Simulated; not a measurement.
# V2O4, PBE +U: a self-consistent calculation at fixed positions

Program: an electronic-structure code (development build), plane waves with its own PAW datasets. The cell is a known structure type with other elements put in, at an estimated volume. It was generated, and needn't be a real material.

## Input

Lengths are in Å, energies in eV and positions fractional. Keys for the starting density, mixing and convergence are left out.

```yaml
crystal:
  lattice:
    - [4.48640628, 0.0, 0.0]
    - [0.0, 4.48640628, 0.0]
    - [0.0, 0.0, 2.94914669]
  atoms:
    - { symbol: V, position: [0.0, 0.0, 0.0], spin: 1.0 }
    - { symbol: V, position: [0.5, 0.5, 0.5], spin: 1.0 }
    - { symbol: O, position: [0.304, 0.304, 0.0] }
    - { symbol: O, position: [0.696, 0.696, 0.0] }
    - { symbol: O, position: [0.804, 0.196, 0.5] }
    - { symbol: O, position: [0.196, 0.804, 0.5] }
kpoints:
  mp_grid: { grid: [4, 4, 6], shift: [0.0, 0.0, 0.5] }
magnetization:
  spin_polarized: true
scf:
  occupations: { method: gaussian, width: 0.0105 }
hamiltonian:
  pseudopotentials: { kind: paw }
  xc: pbe
  hubbard:
    projectors: all-electron-ortho-atomic
    sites: [{ species: V, l: d, u_eff: 3.48 }]
basis:
  ecutwfc: 420
```

## Result

- Free energy: -8092.5495 eV per cell, -1348.7582 eV per atom (its zero depends on the PAW datasets)
- Energy extrapolated to zero smearing: -8092.5495 eV per cell
- Valence electrons: 50
- k-points at the start of the run: 18
- Spin: collinear
- Total spin moment of the cell: about 2.0 μB

Electrons near each atom are the smooth valence density's integral over a sphere (radii in Å: V 1.40, O 0.95). The spheres may overlap, only waves up to 11 Å⁻¹ are summed, and the values aren't ionic charges. The spin moments are the program's own, from other spheres that don't overlap.

| Atom | Electrons | Spin moment, μB |
|---|---|---|
| V 1 | 13.27 | 0.87 |
| V 2 | 13.27 | 0.87 |
| O 3 | 5.78 | -0.05 |
| O 4 | 5.78 | -0.05 |
| O 5 | 5.78 | -0.05 |
| O 6 | 5.78 | -0.05 |

Long-wave Fourier components of the smooth valence density, as its integral over the cell times exp(-iG·r), in electrons:

| h k l | d, Å | Re | Im |
|---|---|---|---|
| 1 1 0 | 3.172 | 18.9 | 0.00 |
| 1 -1 0 | 3.172 | 18.9 | 0.00 |
| 0 1 1 | 2.464 | 8.76 | 0.00 |
| 0 1 -1 | 2.464 | 8.76 | 0.00 |
| 1 0 1 | 2.464 | 8.76 | 0.00 |
| 1 0 -1 | 2.464 | 8.76 | 0.00 |
| 0 2 0 | 2.243 | 1.95 | 0.00 |
| 2 0 0 | 2.243 | 1.95 | 0.00 |
| 1 1 1 | 2.160 | -11.9 | 0.00 |
| 1 1 -1 | 2.160 | -11.9 | 0.00 |
| 1 -1 1 | 2.160 | 11.9 | 0.00 |
| 1 -1 -1 | 2.160 | 11.9 | 0.00 |
| 1 2 0 | 2.006 | 7.42 | 0.00 |
| 1 -2 0 | 2.006 | -7.42 | 0.00 |

This state isn't known to be the ground state.
